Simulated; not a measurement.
# Sn2Nb2Si2, r2SCAN: a self-consistent calculation at fixed positions

Program: an electronic-structure code (development build), plane waves with its own PAW datasets. The cell is a known structure type with other elements put in, at an estimated volume. It was generated, and needn't be a real material.

## Input

Lengths are in Å, energies in eV and positions fractional. Keys for the starting density, mixing and convergence are left out.

```yaml
crystal:
  lattice:
    - [3.38804381, 0.0, 0.0]
    - [0.0, 3.38804381, 0.0]
    - [0.0, 0.0, 8.54276715]
  atoms:
    - { symbol: Sn, position: [0.75, 0.75, 0.73063] }
    - { symbol: Sn, position: [0.25, 0.25, 0.26937] }
    - { symbol: Nb, position: [0.25, 0.25, 0.9146] }
    - { symbol: Nb, position: [0.75, 0.75, 0.0854] }
    - { symbol: Si, position: [0.75, 0.75, 0.4152] }
    - { symbol: Si, position: [0.25, 0.25, 0.5848] }
kpoints:
  mp_grid: { grid: [5, 5, 2], shift: [0.5, 0.5, 0.5] }
magnetization:
  spin_polarized: false
scf:
  occupations: { method: cold, width: 0.0448 }
  lower_state_search: "off"
hamiltonian:
  pseudopotentials: { kind: paw }
  xc: r2scan
basis:
  ecutwfc: 500
```

## Result

- Free energy: -22479.9192 eV per cell, -3746.6532 eV per atom (its zero depends on the PAW datasets)
- Energy extrapolated to zero smearing: -22479.9173 eV per cell
- Valence electrons: 62
- k-points at the start of the run: 6
- Spin: not polarised

Electrons near each atom are the smooth valence density's integral over a sphere (radii in Å: Sn 1.40, Nb 1.40, Si 1.40). The spheres may overlap, only waves up to 11 Å⁻¹ are summed, and the values aren't ionic charges.

| Atom | Electrons |
|---|---|
| Sn 1 | 12.65 |
| Sn 2 | 12.65 |
| Nb 3 | 11.58 |
| Nb 4 | 11.58 |
| Si 5 | 3.51 |
| Si 6 | 3.51 |

Long-wave Fourier components of the smooth valence density, as its integral over the cell times exp(-iG·r), in electrons:

| h k l | d, Å | Re | Im |
|---|---|---|---|
| 0 0 1 | 8.543 | 11.4 | 0.00 |
| 0 0 2 | 4.271 | -9.23 | 0.00 |
| 0 1 1 | 3.149 | -8.31 | 0.00 |
| 0 1 -1 | 3.149 | 8.31 | 0.00 |
| 1 0 1 | 3.149 | -8.31 | 0.00 |
| 1 0 -1 | 3.149 | 8.31 | 0.00 |
| 0 0 3 | 2.848 | 5.17 | 0.00 |
| 0 1 2 | 2.654 | 12.6 | 0.00 |
| 0 1 -2 | 2.654 | -12.6 | 0.00 |
| 1 0 2 | 2.654 | 12.6 | 0.00 |
| 1 0 -2 | 2.654 | -12.6 | 0.00 |
| 1 1 0 | 2.396 | -23.9 | 0.00 |
| 1 -1 0 | 2.396 | 23.9 | 0.00 |
| 1 1 1 | 2.307 | -6.11 | 0.00 |

This state isn't known to be the ground state.
